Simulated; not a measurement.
# C2Te2O4Cd2, PBEsol: a self-consistent calculation at fixed positions

Program: an electronic-structure code (development build), plane waves with its own PAW datasets. The cell is a known structure type with other elements put in, then strained and with its atoms displaced. It was generated, and needn't be a real material.

## Input

Lengths are in Å, energies in eV and positions fractional. Keys for the starting density, mixing and convergence are left out.

```yaml
crystal:
  lattice:
    - [2.905733, 2.755431, -0.06664]
    - [2.982424, -2.833033, -0.00654]
    - [0.967018, 0.084812, -9.199852]
  atoms:
    - { symbol: C, position: [0.641304, 0.358114, 0.501543] }
    - { symbol: C, position: [0.363002, 0.635513, 0.502536] }
    - { symbol: Te, position: [0.271923, 0.285505, 0.879164] }
    - { symbol: Te, position: [0.724917, 0.712628, 0.11483] }
    - { symbol: O, position: [0.786075, 0.327338, 0.610282] }
    - { symbol: O, position: [0.672925, 0.215367, 0.393012] }
    - { symbol: O, position: [0.215499, 0.670872, 0.391127] }
    - { symbol: O, position: [0.343702, 0.787235, 0.610517] }
    - { symbol: Cd, position: [0.767843, 0.758242, 0.776694] }
    - { symbol: Cd, position: [0.21873, 0.225001, 0.224429] }
kpoints:
  mp_grid: { grid: [5, 5, 2], shift: [0.5, 0.5, 0.5] }
magnetization:
  spin_polarized: false
scf:
  occupations: { method: fermi_dirac }
  lower_state_search: "off"
hamiltonian:
  pseudopotentials: { kind: paw }
  xc: pbesol
basis:
  ecutwfc: 420
```

## Result

- Free energy: -32903.8012 eV per cell, -3290.3801 eV per atom (its zero depends on the PAW datasets)
- Energy extrapolated to zero smearing: -32903.7365 eV per cell
- Valence electrons: 104
- k-points at the start of the run: 25
- Spin: not polarised

Electrons near each atom are the smooth valence density's integral over a sphere (radii in Å: C 1.06, Te 1.40, O 0.95, Cd 1.40). The spheres may overlap, only waves up to 11 Å⁻¹ are summed, and the values aren't ionic charges.

| Atom | Electrons |
|---|---|
| C 1 | 6.16 |
| C 2 | 5.94 |
| Te 3 | 14.03 |
| Te 4 | 14.01 |
| O 5 | 6.03 |
| O 6 | 6.05 |
| O 7 | 5.97 |
| O 8 | 6.02 |
| Cd 9 | 18.63 |
| Cd 10 | 18.58 |

Long-wave Fourier components of the smooth valence density, as its integral over the cell times exp(-iG·r), in electrons:

| h k l | d, Å | Re | Im |
|---|---|---|---|
| 0 0 1 | 9.185 | 2.82 | 0.62 |
| 0 0 2 | 4.593 | -18.9 | 0.10 |
| 0 1 0 | 4.099 | -8.12 | 0.01 |
| 1 0 0 | 3.981 | -5.02 | 0.48 |
| 0 1 1 | 3.839 | -13.9 | -0.99 |
| 1 0 1 | 3.787 | -11.7 | -1.37 |
| 0 1 -1 | 3.654 | 17.7 | 2.03 |
| 1 0 -1 | 3.532 | 19.1 | 1.54 |
| 0 1 2 | 3.164 | 4.38 | 0.03 |
| 1 0 2 | 3.161 | 3.63 | 1.08 |
| 0 0 3 | 3.062 | -20.3 | -0.55 |
| 0 1 -2 | 2.962 | -16.1 | 0.80 |
| 1 1 0 | 2.923 | -25.2 | -3.04 |
| 1 1 1 | 2.885 | -34.1 | -1.45 |

This state isn't known to be the ground state.
